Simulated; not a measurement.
# Ag4Eu2, PBE: a self-consistent calculation at fixed positions

Program: an electronic-structure code (development build), plane waves with its own PAW datasets. The cell is strained, with displaced atoms. It was generated, and needn't be a real material.

## Input

Lengths are in Å, energies in eV and positions fractional. Keys for the starting density, mixing and convergence are left out.

```yaml
crystal:
  lattice:
    - [-2.406007, 3.764158, 4.057442]
    - [4.785196, -0.008588, -0.007745]
    - [2.392485, 3.776584, -4.076715]
  atoms:
    - { symbol: Ag, position: [0.229164, 0.180631, 0.882003] }
    - { symbol: Ag, position: [0.616734, 0.182671, 0.27275] }
    - { symbol: Ag, position: [0.766645, 0.820537, 0.113639] }
    - { symbol: Ag, position: [0.398195, 0.834318, 0.736089] }
    - { symbol: Eu, position: [0.788682, 0.522603, 0.716037] }
    - { symbol: Eu, position: [0.199456, 0.441915, 0.281987] }
kpoints:
  mp_grid: { grid: [3, 5, 3], shift: [0.0, 0.5, 0.0] }
magnetization:
  spin_polarized: true
scf:
  occupations: { method: fermi_dirac }
hamiltonian:
  pseudopotentials: { kind: paw }
  xc: pbe
basis:
  ecutwfc: 420
```

## Result

- Free energy: -47896.9321 eV per cell, -7982.8220 eV per atom (its zero depends on the PAW datasets)
- Energy extrapolated to zero smearing: -47896.8294 eV per cell
- Valence electrons: 110
- k-points at the start of the run: 23
- Spin: collinear
- Total spin moment of the cell: about 14.2 μB

Electrons near each atom are the smooth valence density's integral over a sphere (radii in Å: Ag 1.40, Eu 1.40). The spheres may overlap, only waves up to 11 Å⁻¹ are summed, and the values aren't ionic charges. The spin moments are the program's own, from other spheres that don't overlap.

| Atom | Electrons | Spin moment, μB |
|---|---|---|
| Ag 1 | 18.11 | 0.00 |
| Ag 2 | 18.12 | 0.00 |
| Ag 3 | 18.13 | 0.00 |
| Ag 4 | 18.12 | 0.00 |
| Eu 5 | 14.76 | 6.77 |
| Eu 6 | 14.75 | 6.78 |

Long-wave Fourier components of the smooth valence density, as its integral over the cell times exp(-iG·r), in electrons:

| h k l | d, Å | Re | Im |
|---|---|---|---|
| 0 0 1 | 5.542 | 15.4 | 0.42 |
| 1 0 0 | 5.513 | -14.2 | 1.56 |
| 1 -1 -1 | 4.129 | 6.69 | 2.47 |
| 0 1 0 | 4.117 | 3.43 | -3.42 |
| 1 0 -1 | 4.063 | -12.2 | 0.98 |
| 1 -1 0 | 4.047 | 0.28 | 0.35 |
| 0 1 1 | 4.034 | -1.49 | 2.43 |
| 1 0 1 | 3.770 | 19.7 | -1.98 |
| 1 -1 -2 | 2.870 | 22.5 | 0.58 |
| 2 -1 -1 | 2.867 | -24.7 | 0.02 |
| 0 1 -1 | 2.867 | 21.5 | 0.46 |
| 1 1 0 | 2.855 | -24.9 | -2.10 |
| 1 -1 1 | 2.789 | 32.9 | -0.39 |
| 2 -1 0 | 2.785 | 35.4 | -1.71 |

This state isn't known to be the ground state.
